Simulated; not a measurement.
# Cl6Cs2Sn, revPBE: a self-consistent calculation at fixed positions

Program: an electronic-structure code (development build), plane waves with its own PAW datasets. The cell is a crystal's, with a point defect. It was generated, and needn't be a real material.

## Input

Lengths are in Å, energies in eV and positions fractional. Keys for the starting density, mixing and convergence are left out.

```yaml
crystal:
  lattice:
    - [-0.000583, 5.215805, 5.178075]
    - [5.208157, -0.002326, 5.179818]
    - [5.196848, 5.20624, 0.008982]
  atoms:
    - { symbol: Cl, position: [0.972613, 0.023652, 0.998654] }
    - { symbol: Cs, position: [0.251713, 0.247206, 0.260897] }
    - { symbol: Cs, position: [0.794399, 0.702032, 0.748237] }
    - { symbol: Cl, position: [0.715969, 0.232442, 0.261252] }
    - { symbol: Cl, position: [0.234502, 0.799032, 0.228402] }
    - { symbol: Cl, position: [0.245051, 0.782779, 0.792887] }
    - { symbol: Cl, position: [0.72324, 0.254702, 0.741891] }
    - { symbol: Cl, position: [0.239737, 0.208827, 0.717922] }
    - { symbol: Sn, position: [0.708765, 0.849325, 0.192643] }
kpoints:
  mp_grid: { grid: [3, 3, 3], shift: [0.5, 0.0, 0.5] }
magnetization:
  spin_polarized: false
scf:
  occupations: { method: fermi_dirac }
  lower_state_search: "off"
hamiltonian:
  pseudopotentials: { kind: paw }
  xc: revpbe
basis:
  ecutwfc: 420
```

## Result

- Free energy: -23882.4727 eV per cell, -2653.6081 eV per atom (its zero depends on the PAW datasets)
- Energy extrapolated to zero smearing: -23882.3799 eV per cell
- Valence electrons: 74
- k-points at the start of the run: 14
- Spin: not polarised

Electrons near each atom are the smooth valence density's integral over a sphere (radii in Å: Cl 1.28, Cs 1.40, Sn 1.40). The spheres may overlap, only waves up to 11 Å⁻¹ are summed, and the values aren't ionic charges.

| Atom | Electrons |
|---|---|
| Cl 1 | 6.31 |
| Cs 2 | 6.71 |
| Cs 3 | 6.70 |
| Cl 4 | 6.12 |
| Cl 5 | 6.17 |
| Cl 6 | 6.14 |
| Cl 7 | 6.16 |
| Cl 8 | 6.24 |
| Sn 9 | 12.09 |

Long-wave Fourier components of the smooth valence density, as the integral over the cell of the density times exp(-iG·r), in electrons:

| h k l | d, Å | Re | Im |
|---|---|---|---|
| 0 1 0 | 6.006 | 15.8 | 2.06 |
| 1 0 0 | 6.003 | 3.18 | 5.66 |
| 1 1 1 | 6.003 | 11.8 | 6.03 |
| 0 0 1 | 5.989 | 9.74 | -5.05 |
| 1 0 1 | 5.212 | 8.06 | 7.99 |
| 0 1 1 | 5.203 | 10.4 | -1.22 |
| 1 1 0 | 5.174 | -0.03 | 2.61 |
| 1 -1 0 | 3.687 | 4.90 | 1.25 |
| 1 1 2 | 3.678 | 8.27 | 6.84 |
| 2 1 1 | 3.675 | -1.06 | -6.67 |
| 1 2 1 | 3.673 | 2.53 | 3.15 |
| 0 1 -1 | 3.670 | 2.86 | 11.9 |
| 1 0 -1 | 3.665 | -0.93 | -0.85 |
| 2 0 1 | 3.143 | -5.17 | 3.52 |

This state isn't known to be the ground state.
